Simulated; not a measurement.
# Dy4Se4Sb4, PBE: a self-consistent calculation at fixed positions

Program: an electronic-structure code (development build), plane waves with its own PAW datasets. The cell is disordered. It was generated, and needn't be a real material.

## Input

Lengths are in Å, energies in eV and positions fractional. Keys for the starting density, mixing and convergence are left out.

```yaml
crystal:
  lattice:
    - [7.373587, -0.928693, -0.641287]
    - [-1.574598, 6.442133, -2.04928]
    - [-0.215077, 0.506077, 6.958939]
  atoms:
    - { symbol: Dy, position: [0.122442, 0.545893, 0.203198] }
    - { symbol: Dy, position: [0.857981, 0.238459, 0.634637] }
    - { symbol: Dy, position: [0.534328, 0.623072, 0.992163] }
    - { symbol: Dy, position: [0.238381, 0.110482, 0.955339] }
    - { symbol: Se, position: [0.544281, 0.806736, 0.554001] }
    - { symbol: Se, position: [0.920646, 0.685754, 0.876975] }
    - { symbol: Se, position: [0.265502, 0.266245, 0.574114] }
    - { symbol: Se, position: [0.507434, 0.006826, 0.282377] }
    - { symbol: Sb, position: [0.208552, 0.663429, 0.680112] }
    - { symbol: Sb, position: [0.535555, 0.417714, 0.358939] }
    - { symbol: Sb, position: [0.969425, 0.930796, 0.297576] }
    - { symbol: Sb, position: [0.776166, 0.103877, 0.034083] }
kpoints:
  mp_grid: { grid: [3, 3, 3], shift: [0.0, 0.0, 0.0] }
magnetization:
  spin_polarized: false
scf:
  occupations: { method: fermi_dirac }
  lower_state_search: "off"
hamiltonian:
  pseudopotentials: { kind: paw }
  xc: pbe
basis:
  ecutwfc: 420
```

## Result

- Free energy: -90228.3224 eV per cell, -7519.0269 eV per atom (its zero depends on the PAW datasets)
- Energy extrapolated to zero smearing: -90226.7501 eV per cell
- Valence electrons: 204
- k-points at the start of the run: 14
- Spin: not polarised

Electrons near each atom are the smooth valence density's integral over a sphere (radii in Å: Dy 1.40, Se 1.40, Sb 1.40). The spheres may overlap, only waves up to 11 Å⁻¹ are summed, and the values aren't ionic charges.

| Atom | Electrons |
|---|---|
| Dy 1 | 17.87 |
| Dy 2 | 17.89 |
| Dy 3 | 17.90 |
| Dy 4 | 17.88 |
| Se 5 | 15.04 |
| Se 6 | 15.07 |
| Se 7 | 15.02 |
| Se 8 | 15.07 |
| Sb 9 | 13.18 |
| Sb 10 | 13.11 |
| Sb 11 | 13.10 |
| Sb 12 | 13.12 |

Long-wave Fourier components of the smooth valence density, as its integral over the cell times exp(-iG·r), in electrons:

| h k l | d, Å | Re | Im |
|---|---|---|---|
| 1 0 0 | 6.923 | -3.65 | -9.62 |
| 0 0 1 | 6.658 | 3.97 | -4.28 |
| 0 1 0 | 6.334 | 1.84 | 2.77 |
| 1 -1 0 | 5.805 | 2.49 | 19.7 |
| 1 0 -1 | 5.398 | 9.22 | -9.79 |
| 0 1 -1 | 5.390 | -0.14 | 21.3 |
| 1 -1 1 | 4.551 | 8.00 | -13.5 |
| 1 0 1 | 4.363 | 12.7 | 15.6 |
| 1 -1 -1 | 4.219 | 13.5 | -16.8 |
| 0 1 1 | 4.064 | 0.92 | 5.76 |
| 1 1 0 | 4.019 | -3.58 | 5.77 |
| 1 1 -1 | 4.007 | -25.3 | -2.12 |
| 2 -1 0 | 3.624 | -31.3 | -23.7 |
| 2 0 0 | 3.462 | 13.0 | -5.46 |

This state isn't known to be the ground state.
